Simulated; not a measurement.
# Ti5C4Al2, r2SCAN: a self-consistent calculation at fixed positions

Program: an electronic-structure code (development build), plane waves with its own PAW datasets. The cell is a crystal's, with a point defect. It was generated, and needn't be a real material.

## Input

Lengths are in Å, energies in eV and positions fractional. Keys for the starting density, mixing and convergence are left out.

```yaml
crystal:
  lattice:
    - [1.55403, 2.689502, -0.00017]
    - [-1.600597, 2.716387, 0.01511]
    - [-0.093164, 0.052589, 18.713062]
  atoms:
    - { symbol: Ti, position: [0.984159, 0.001157, 0.002289] }
    - { symbol: Ti, position: [0.014638, 0.026699, 0.501047] }
    - { symbol: C, position: [0.32, 0.346484, 0.569081] }
    - { symbol: C, position: [0.674342, 0.658603, 0.076806] }
    - { symbol: C, position: [0.312233, 0.33859, 0.931825] }
    - { symbol: C, position: [0.656094, 0.669939, 0.429484] }
    - { symbol: Ti, position: [0.67824, 0.665641, 0.625888] }
    - { symbol: Ti, position: [0.333993, 0.313237, 0.369489] }
    - { symbol: Ti, position: [0.665371, 0.669662, 0.870823] }
    - { symbol: Al, position: [0.009315, 0.976511, 0.251632] }
    - { symbol: Al, position: [0.007141, 0.975693, 0.748506] }
kpoints:
  mp_grid: { grid: [7, 7, 1], shift: [0.0, 0.0, 0.0] }
magnetization:
  spin_polarized: false
scf:
  occupations: { method: fermi_dirac }
  lower_state_search: "off"
hamiltonian:
  pseudopotentials: { kind: paw }
  xc: r2scan
basis:
  ecutwfc: 500
```

## Result

- Free energy: -14612.7858 eV per cell, -1328.4351 eV per atom (its zero depends on the PAW datasets)
- Energy extrapolated to zero smearing: -14612.6948 eV per cell
- Valence electrons: 82
- k-points at the start of the run: 25
- Spin: not polarised

Electrons near each atom are the smooth valence density's integral over a sphere (radii in Å: Ti 1.40, C 1.06, Al 1.40). The spheres may overlap, only waves up to 11 Å⁻¹ are summed, and the values aren't ionic charges.

| Atom | Electrons |
|---|---|
| Ti 1 | 11.09 |
| Ti 2 | 11.28 |
| C 3 | 3.99 |
| C 4 | 3.28 |
| C 5 | 3.90 |
| C 6 | 3.91 |
| Ti 7 | 11.22 |
| Ti 8 | 11.16 |
| Ti 9 | 11.09 |
| Al 10 | 1.79 |
| Al 11 | 2.01 |

Long-wave Fourier components of the smooth valence density, as its integral over the cell times exp(-iG·r), in electrons:

| h k l | d, Å | Re | Im |
|---|---|---|---|
| 0 0 1 | 18.712 | -8.35 | 8.01 |
| 0 0 2 | 9.356 | 25.5 | 10.5 |
| 0 0 3 | 6.237 | 7.43 | 7.01 |
| 0 0 4 | 4.678 | -9.29 | -2.78 |
| 0 0 5 | 3.742 | 4.95 | -5.51 |
| 0 0 6 | 3.119 | 7.85 | -7.24 |
| 0 1 0 | 2.745 | 0.08 | 4.28 |
| 0 1 1 | 2.720 | -7.72 | 2.11 |
| 0 1 -1 | 2.711 | 11.7 | 7.73 |
| 1 0 0 | 2.704 | 0.28 | 5.53 |
| 1 1 0 | 2.703 | -1.89 | -6.93 |
| 1 0 -1 | 2.679 | 11.6 | 6.53 |
| 1 1 1 | 2.677 | 11.7 | -3.34 |
| 1 0 1 | 2.674 | -6.97 | 3.05 |

This state isn't known to be the ground state.
